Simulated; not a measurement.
# Mg7, r2SCAN: a self-consistent calculation at fixed positions

Program: an electronic-structure code (development build), plane waves with its own PAW datasets. The cell is a crystal's, with a point defect. It was generated, and needn't be a real material.

## Input

Lengths are in Å, energies in eV and positions fractional. Keys for the starting density, mixing and convergence are left out.

```yaml
crystal:
  lattice:
    - [4.948017, 2.855094, -0.103229]
    - [-1.598687, 2.767351, -0.011425]
    - [-0.149047, -0.128888, 10.746634]
  atoms:
    - { symbol: Mg, position: [0.648074, 0.117398, 0.631395] }
    - { symbol: Mg, position: [0.129727, 0.542, 0.113791] }
    - { symbol: Mg, position: [0.182192, 0.426719, 0.581265] }
    - { symbol: Mg, position: [0.320818, 0.03145, 0.344401] }
    - { symbol: Mg, position: [0.302442, 0.900119, 0.904034] }
    - { symbol: Mg, position: [0.79936, 0.488241, 0.393729] }
    - { symbol: Mg, position: [0.803844, 0.597109, 0.875324] }
kpoints:
  mp_grid: { grid: [3, 6, 2], shift: [0.0, 0.0, 0.5] }
magnetization:
  spin_polarized: false
scf:
  occupations: { method: fermi_dirac }
  lower_state_search: "off"
hamiltonian:
  pseudopotentials: { kind: paw }
  xc: r2scan
basis:
  ecutwfc: 500
```

## Result

- Free energy: -13482.9222 eV per cell, -1926.1317 eV per atom (its zero depends on the PAW datasets)
- Energy extrapolated to zero smearing: -13482.8581 eV per cell
- Valence electrons: 70
- k-points at the start of the run: 18
- Spin: not polarised

Electrons near each atom are the smooth valence density's integral over a sphere (radii in Å: Mg 1.40). The spheres may overlap, only waves up to 11 Å⁻¹ are summed, and the values aren't ionic charges.

| Atom | Electrons |
|---|---|
| Mg 1 | 8.82 |
| Mg 2 | 8.82 |
| Mg 3 | 8.81 |
| Mg 4 | 8.82 |
| Mg 5 | 8.81 |
| Mg 6 | 8.79 |
| Mg 7 | 8.80 |

Long-wave Fourier components of the smooth valence density, as its integral over the cell times exp(-iG·r), in electrons:

| h k l | d, Å | Re | Im |
|---|---|---|---|
| 0 0 1 | 10.741 | -5.85 | 3.77 |
| 1 0 0 | 5.710 | 3.35 | -6.95 |
| 0 0 2 | 5.371 | 7.01 | 8.61 |
| 1 0 -1 | 5.119 | 12.4 | -1.61 |
| 1 0 1 | 4.968 | -3.24 | -9.50 |
| 1 0 -2 | 3.984 | 10.5 | 0.66 |
| 1 0 2 | 3.844 | -2.81 | -7.18 |
| 0 0 3 | 3.580 | 4.99 | 10.2 |
| 0 1 0 | 3.196 | -8.18 | 0.20 |
| 1 0 -3 | 3.084 | -14.5 | 6.54 |
| 0 1 -1 | 3.069 | -0.42 | 12.0 |
| 0 1 1 | 3.057 | -1.33 | 17.8 |
| 1 0 3 | 2.985 | -3.96 | -4.67 |
| 2 0 0 | 2.855 | -27.6 | -0.93 |

This state isn't known to be the ground state.
